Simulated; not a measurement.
# YGe2Rh2, r2SCAN with spin-orbit coupling: a self-consistent calculation at fixed positions

Program: an electronic-structure code (development build), plane waves with its own PAW datasets. The cell is strained, with displaced atoms. It was generated, and needn't be a real material.

## Input

Lengths are in Å, energies in eV and positions fractional. Keys for the starting density, mixing and convergence are left out.

```yaml
crystal:
  lattice:
    - [-0.016552, 4.157941, 0.096661]
    - [4.146834, -0.016552, 0.047849]
    - [2.005624, 1.950463, -5.10649]
  atoms:
    - { symbol: "Y", position: [0.987957, 0.019682, 0.997059] }
    - { symbol: Ge, position: [0.366732, 0.360559, 0.243761] }
    - { symbol: Ge, position: [0.642619, 0.648601, 0.766436] }
    - { symbol: Rh, position: [0.738571, 0.23935, 0.486741], spin: 1, spin_axis: [0.34445, 0.33498, -0.87701] }
    - { symbol: Rh, position: [0.265632, 0.725994, 0.510661], spin: 1, spin_axis: [0.34445, 0.33498, -0.87701] }
kpoints:
  mp_grid: { grid: [5, 5, 4], shift: [0.5, 0.0, 0.0] }
magnetization:
  noncollinear: true
  spin_orbit: true
scf:
  occupations: { method: cold, width: 0.0686 }
hamiltonian:
  pseudopotentials: { kind: paw_fr }
  xc: r2scan
basis:
  ecutwfc: 500
```

## Result

- Free energy: -25276.6006 eV per cell, -5055.3201 eV per atom (its zero depends on the PAW datasets)
- Energy extrapolated to zero smearing: -25276.6004 eV per cell
- Valence electrons: 73
- k-points at the start of the run: 100
- Spin: spinor wavefunctions, with every site's spin moment under 0.01 μB

Electrons near each atom are the smooth valence density's integral over a sphere (radii in Å: Y 1.40, Ge 1.40, Rh 1.40). The spheres may overlap, only waves up to 11 Å⁻¹ are summed, and the values aren't ionic charges.

| Atom | Electrons |
|---|---|
| Y 1 | 8.76 |
| Ge 2 | 13.42 |
| Ge 3 | 13.38 |
| Rh 4 | 16.47 |
| Rh 5 | 16.46 |

Long-wave Fourier components of the smooth valence density, as its integral over the cell times exp(-iG·r), in electrons:

| h k l | d, Å | Re | Im |
|---|---|---|---|
| 0 0 1 | 5.173 | -18.9 | -0.14 |
| 1 0 0 | 3.919 | -9.74 | 0.97 |
| 0 1 0 | 3.880 | -8.00 | -0.57 |
| 0 1 1 | 3.818 | -12.4 | 0.28 |
| 1 0 1 | 3.795 | -6.93 | 1.69 |
| 1 -1 0 | 2.948 | 3.26 | 3.58 |
| 1 1 1 | 2.922 | 2.52 | -4.00 |
| 1 0 -1 | 2.717 | 17.8 | 0.30 |
| 0 1 -1 | 2.682 | 20.1 | -0.37 |
| 0 1 2 | 2.622 | 15.2 | -0.95 |
| 1 1 0 | 2.599 | 19.4 | 1.81 |
| 1 0 2 | 2.595 | 9.24 | -0.40 |
| 0 0 2 | 2.587 | 5.06 | 1.60 |
| 1 -1 -1 | 2.579 | 24.5 | -1.59 |

This state isn't known to be the ground state.
